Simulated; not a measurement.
# PtSnHf, r2SCAN: a self-consistent calculation at fixed positions

Program: an electronic-structure code (development build), plane waves with its own PAW datasets. The cell is strained, with displaced atoms. It was generated, and needn't be a real material.

## Input

Lengths are in Å, energies in eV and positions fractional. Keys for the starting density, mixing and convergence are left out.

```yaml
crystal:
  lattice:
    - [-0.033395, 3.149229, 2.958344]
    - [3.108251, -0.009217, 2.934166]
    - [3.091923, 3.108723, 0.007111]
  atoms:
    - { symbol: Pt, position: [0.487141, 0.452562, 0.506838] }
    - { symbol: Sn, position: [0.000514, 0.992047, 0.972177] }
    - { symbol: Hf, position: [0.238031, 0.244731, 0.289552] }
kpoints:
  mp_grid: { grid: [5, 5, 5], shift: [0.5, 0.0, 0.0] }
magnetization:
  spin_polarized: false
scf:
  occupations: { method: fermi_dirac }
  lower_state_search: "off"
hamiltonian:
  pseudopotentials: { kind: paw }
  xc: r2scan
basis:
  ecutwfc: 500
```

## Result

- Free energy: -34307.6146 eV per cell, -11435.8715 eV per atom (its zero depends on the PAW datasets)
- Energy extrapolated to zero smearing: -34307.5931 eV per cell
- Valence electrons: 58
- k-points at the start of the run: 63
- Spin: not polarised

Electrons near each atom are the smooth valence density's integral over a sphere (radii in Å: Pt 1.40, Sn 1.40, Hf 1.40). The spheres may overlap, only waves up to 11 Å⁻¹ are summed, and the values aren't ionic charges.

| Atom | Electrons |
|---|---|
| Pt 1 | 17.32 |
| Sn 2 | 12.76 |
| Hf 3 | 24.64 |

Long-wave Fourier components of the smooth valence density, as the integral over the cell of the density times exp(-iG·r), in electrons:

| h k l | d, Å | Re | Im |
|---|---|---|---|
| 1 0 0 | 3.571 | -1.67 | -20.3 |
| 0 1 0 | 3.533 | -1.98 | -22.3 |
| 1 1 1 | 3.522 | 0.04 | 16.9 |
| 0 0 1 | 3.510 | -8.01 | -16.4 |
| 1 0 1 | 3.133 | 1.98 | 5.01 |
| 0 1 1 | 3.116 | 1.64 | 8.62 |
| 1 1 0 | 2.943 | 0.83 | 2.50 |
| 1 -1 0 | 2.227 | 27.0 | -1.38 |
| 1 1 2 | 2.192 | 24.9 | -0.65 |
| 2 1 1 | 2.156 | 25.4 | 3.35 |
| 1 0 -1 | 2.146 | 25.2 | 4.04 |
| 0 1 -1 | 2.134 | 24.8 | 5.29 |
| 1 2 1 | 2.134 | 24.2 | 4.36 |
| 2 0 1 | 1.892 | 0.21 | 11.4 |

This state isn't known to be the ground state.
